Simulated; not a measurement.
# Ag2La2Se2O2Si2SrPd2, PBE: a self-consistent calculation at fixed positions

Program: an electronic-structure code (development build), plane waves with its own PAW datasets. The cell is a stack of two films. It was generated, and needn't be a real material.

## Input

Lengths are in Å, energies in eV and positions fractional. Keys for the starting density, mixing and convergence are left out.

```yaml
crystal:
  lattice:
    - [4.459876, 0.020275, 0.033098]
    - [1.090469, -8.545844, 0.049243]
    - [0.05803, -0.035396, 7.606446]
  atoms:
    - { symbol: Ag, position: [0.96623, 0.80504, 0.14933] }
    - { symbol: Ag, position: [0.471749, 0.801367, 0.442189] }
    - { symbol: La, position: [0.959283, 0.444693, 0.429638] }
    - { symbol: La, position: [0.466824, 0.163003, 0.144679] }
    - { symbol: Se, position: [0.970285, 0.971122, 0.434948] }
    - { symbol: Se, position: [0.463884, 0.631147, 0.155624] }
    - { symbol: O, position: [0.96457, 0.303213, 0.140652] }
    - { symbol: O, position: [0.468512, 0.302182, 0.435108] }
    - { symbol: Si, position: [0.544588, 0.56142, 0.815411] }
    - { symbol: Si, position: [0.853102, 0.952893, 0.734245] }
    - { symbol: Sr, position: [0.194615, 0.255799, 0.776911] }
    - { symbol: Pd, position: [0.007205, 0.649684, 0.689908] }
    - { symbol: Pd, position: [0.392238, 0.858336, 0.859218] }
kpoints:
  mp_grid: { grid: [4, 2, 3], shift: [0.5, 0.0, 0.0] }
magnetization:
  spin_polarized: false
scf:
  occupations: { method: fermi_dirac }
  lower_state_search: "off"
hamiltonian:
  pseudopotentials: { kind: paw }
  xc: pbe
basis:
  ecutwfc: 420
```

## Result

- Free energy: -58522.7092 eV per cell, -4501.7469 eV per atom (its zero depends on the PAW datasets)
- Energy extrapolated to zero smearing: -58522.6233 eV per cell
- Valence electrons: 158
- k-points at the start of the run: 12
- Spin: not polarised

Electrons near each atom are the smooth valence density's integral over a sphere (radii in Å: Ag 1.40, La 1.40, Se 1.40, O 0.95, Si 1.40, Sr 1.40, Pd 1.40). The spheres may overlap, only waves up to 11 Å⁻¹ are summed, and the values aren't ionic charges.

| Atom | Electrons |
|---|---|
| Ag 1 | 18.06 |
| Ag 2 | 18.06 |
| La 3 | 8.22 |
| La 4 | 8.14 |
| Se 5 | 15.14 |
| Se 6 | 15.02 |
| O 7 | 5.55 |
| O 8 | 5.55 |
| Si 9 | 3.13 |
| Si 10 | 3.25 |
| Sr 11 | 8.05 |
| Pd 12 | 17.35 |
| Pd 13 | 17.25 |

Long-wave Fourier components of the smooth valence density, as its integral over the cell times exp(-iG·r), in electrons:

| h k l | d, Å | Re | Im |
|---|---|---|---|
| 0 1 0 | 8.550 | 9.00 | 45.8 |
| 0 0 1 | 7.606 | -8.85 | -13.5 |
| 0 1 1 | 5.710 | -2.08 | -2.95 |
| 0 1 -1 | 5.656 | -1.28 | 2.75 |
| 1 0 0 | 4.426 | 4.58 | -13.2 |
| 0 2 0 | 4.275 | -29.6 | 16.2 |
| 1 1 0 | 4.143 | 1.76 | -5.23 |
| 1 0 1 | 3.849 | 2.40 | -1.08 |
| 1 0 -1 | 3.803 | -19.7 | -10.5 |
| 0 0 2 | 3.803 | -6.15 | -2.03 |
| 1 -1 0 | 3.749 | -1.56 | 2.05 |
| 0 2 1 | 3.742 | -6.89 | -2.52 |
| 0 2 -1 | 3.712 | -16.7 | -13.1 |
| 1 1 1 | 3.665 | 4.63 | -21.6 |

This state isn't known to be the ground state.
